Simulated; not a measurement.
# YO6Ba2Nb, a composed functional +U: a self-consistent calculation at fixed positions

Program: an electronic-structure code (development build), plane waves with its own PAW datasets. The cell is disordered. It was generated, and needn't be a real material. It carries a charge of +1 e.

## Input

Lengths are in Å, energies in eV and positions fractional. Keys for the starting density, mixing and convergence are left out.

```yaml
crystal:
  lattice:
    - [4.560681, -0.558208, -0.444312]
    - [0.194793, 5.413329, -0.132334]
    - [0.443029, -0.034717, 6.187884]
  atoms:
    - { symbol: "Y", position: [0.641243, 0.106836, 0.888192] }
    - { symbol: O, position: [0.548123, 0.533434, 0.860466] }
    - { symbol: O, position: [0.56268, 0.140529, 0.506636] }
    - { symbol: O, position: [0.247916, 0.062703, 0.156045] }
    - { symbol: O, position: [0.68691, 0.872383, 0.207326] }
    - { symbol: O, position: [0.31721, 0.5356, 0.651759] }
    - { symbol: O, position: [0.99671, 0.372844, 0.622187] }
    - { symbol: Ba, position: [0.062478, 0.632589, 0.010352] }
    - { symbol: Ba, position: [0.06327, 0.903635, 0.516385] }
    - { symbol: Nb, position: [0.547384, 0.501206, 0.339228] }
kpoints:
  mp_grid: { grid: [4, 4, 3], shift: [0.0, 0.0, 0.5] }
magnetization:
  spin_polarized: false
scf:
  occupations: { method: fermi_dirac }
  lower_state_search: "off"
hamiltonian:
  pseudopotentials: { kind: paw }
  xc: { exchange: r2scan, correlation: pbesol }
  hubbard:
    projectors: all-electron-ortho-atomic
    sites: [{ species: Nb, l: d, u_eff: 1.33 }]
total_charge: 1
basis:
  ecutwfc: 500
```

## Result

- Free energy: -23811.5808 eV per cell, -2381.1581 eV per atom (its zero depends on the PAW datasets)
- Energy extrapolated to zero smearing: -23811.5273 eV per cell
- Valence electrons: 79
- k-points at the start of the run: 26
- Spin: not polarised

Electrons near each atom are the smooth valence density's integral over a sphere (radii in Å: Y 1.40, O 0.95, Ba 1.40, Nb 1.40). The spheres may overlap, only waves up to 11 Å⁻¹ are summed, and the values aren't ionic charges.

| Atom | Electrons |
|---|---|
| Y 1 | 8.66 |
| O 2 | 5.60 |
| O 3 | 5.60 |
| O 4 | 5.53 |
| O 5 | 5.63 |
| O 6 | 5.57 |
| O 7 | 5.49 |
| Ba 8 | 7.51 |
| Ba 9 | 7.47 |
| Nb 10 | 10.90 |

Eigenvalues of the Hubbard occupation matrices (for one spin):

- Nb 10 4d: 0.15 0.20 0.21 0.32 0.89

Long-wave Fourier components of the smooth valence density, as the integral over the cell of the density times exp(-iG·r), in electrons:

| h k l | d, Å | Re | Im |
|---|---|---|---|
| 0 0 1 | 6.199 | -3.78 | -0.51 |
| 0 1 0 | 5.397 | -4.61 | -0.19 |
| 1 0 0 | 4.598 | -11.5 | 2.45 |
| 0 1 -1 | 4.132 | -2.62 | 10.8 |
| 0 1 1 | 4.012 | 9.05 | -2.20 |
| 1 0 -1 | 3.742 | -1.73 | -1.44 |
| 1 -1 0 | 3.655 | 1.68 | -1.56 |
| 1 0 1 | 3.646 | 1.17 | 6.19 |
| 1 1 0 | 3.364 | 5.63 | 8.14 |
| 1 -1 -1 | 3.150 | 4.39 | 9.62 |
| 1 -1 1 | 3.146 | -9.32 | -11.1 |
| 0 0 2 | 3.100 | 2.02 | -1.07 |
| 1 1 -1 | 3.006 | 0.25 | -3.40 |
| 1 1 1 | 2.910 | -11.0 | 3.54 |

This state isn't known to be the ground state.
